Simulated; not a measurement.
# ErV2, PBE: a self-consistent calculation at fixed positions

Program: an electronic-structure code (development build), plane waves with its own PAW datasets. The cell is a known structure type with other elements put in, at an estimated volume. It was generated, and needn't be a real material.

## Input

Lengths are in Å, energies in eV and positions fractional. Keys for the starting density, mixing and convergence are left out.

```yaml
crystal:
  lattice:
    - [2.50618045, 4.34082964, 0.0]
    - [-2.50618045, 4.34082964, 0.0]
    - [0.0, 0.0, 4.78014021]
  atoms:
    - { symbol: Er, position: [0.0, 0.0, 0.0] }
    - { symbol: V, position: [0.3333, 0.3334, 0.5] }
    - { symbol: V, position: [0.6667, 0.6666, 0.5] }
kpoints:
  mp_grid: { grid: [4, 4, 4], shift: [0.0, 0.0, 0.5] }
magnetization:
  spin_polarized: true
scf:
  occupations: { method: fermi_dirac }
hamiltonian:
  pseudopotentials: { kind: paw }
  xc: pbe
basis:
  ecutwfc: 420
```

## Result

- Free energy: -17907.9682 eV per cell, -5969.3227 eV per atom (its zero depends on the PAW datasets)
- Energy extrapolated to zero smearing: -17907.8053 eV per cell
- Valence electrons: 48
- k-points at the start of the run: 32 (the crystal's symmetry wasn't imposed)
- Spin: collinear
- Total spin moment of the cell: about 2.5 μB

Electrons near each atom are the smooth valence density's integral over a sphere (radii in Å: Er 1.40, V 1.40). The spheres may overlap, only waves up to 11 Å⁻¹ are summed, and the values aren't ionic charges. The spin moments are the program's own, from other spheres that don't overlap.

| Atom | Electrons | Spin moment, μB |
|---|---|---|
| Er 1 | 19.69 | 2.46 |
| V 2 | 11.70 | -2.58 |
| V 3 | 11.70 | 2.58 |

Long-wave Fourier components of the smooth valence density, as its integral over the cell times exp(-iG·r), in electrons:

| h k l | d, Å | Re | Im |
|---|---|---|---|
| 0 0 1 | 4.780 | -3.33 | 0.00 |
| 0 1 0 | 4.341 | 7.15 | 0.00 |
| 1 0 0 | 4.341 | 7.16 | 0.00 |
| 1 1 0 | 4.341 | 7.16 | 0.00 |
| 0 1 1 | 3.213 | 23.7 | 0.00 |
| 0 1 -1 | 3.213 | 23.7 | 0.00 |
| 1 0 1 | 3.213 | 23.7 | 0.00 |
| 1 0 -1 | 3.213 | 23.7 | 0.00 |
| 1 1 1 | 3.213 | 23.7 | 0.00 |
| 1 1 -1 | 3.213 | 23.7 | 0.00 |
| 1 -1 0 | 2.506 | 27.1 | 0.00 |
| 1 2 0 | 2.506 | 27.1 | 0.00 |
| 2 1 0 | 2.506 | 27.1 | 0.00 |
| 0 0 2 | 2.390 | 26.4 | 0.00 |

This state isn't known to be the ground state. An open f shell has many self-consistent states, and a run often ends in a higher one.
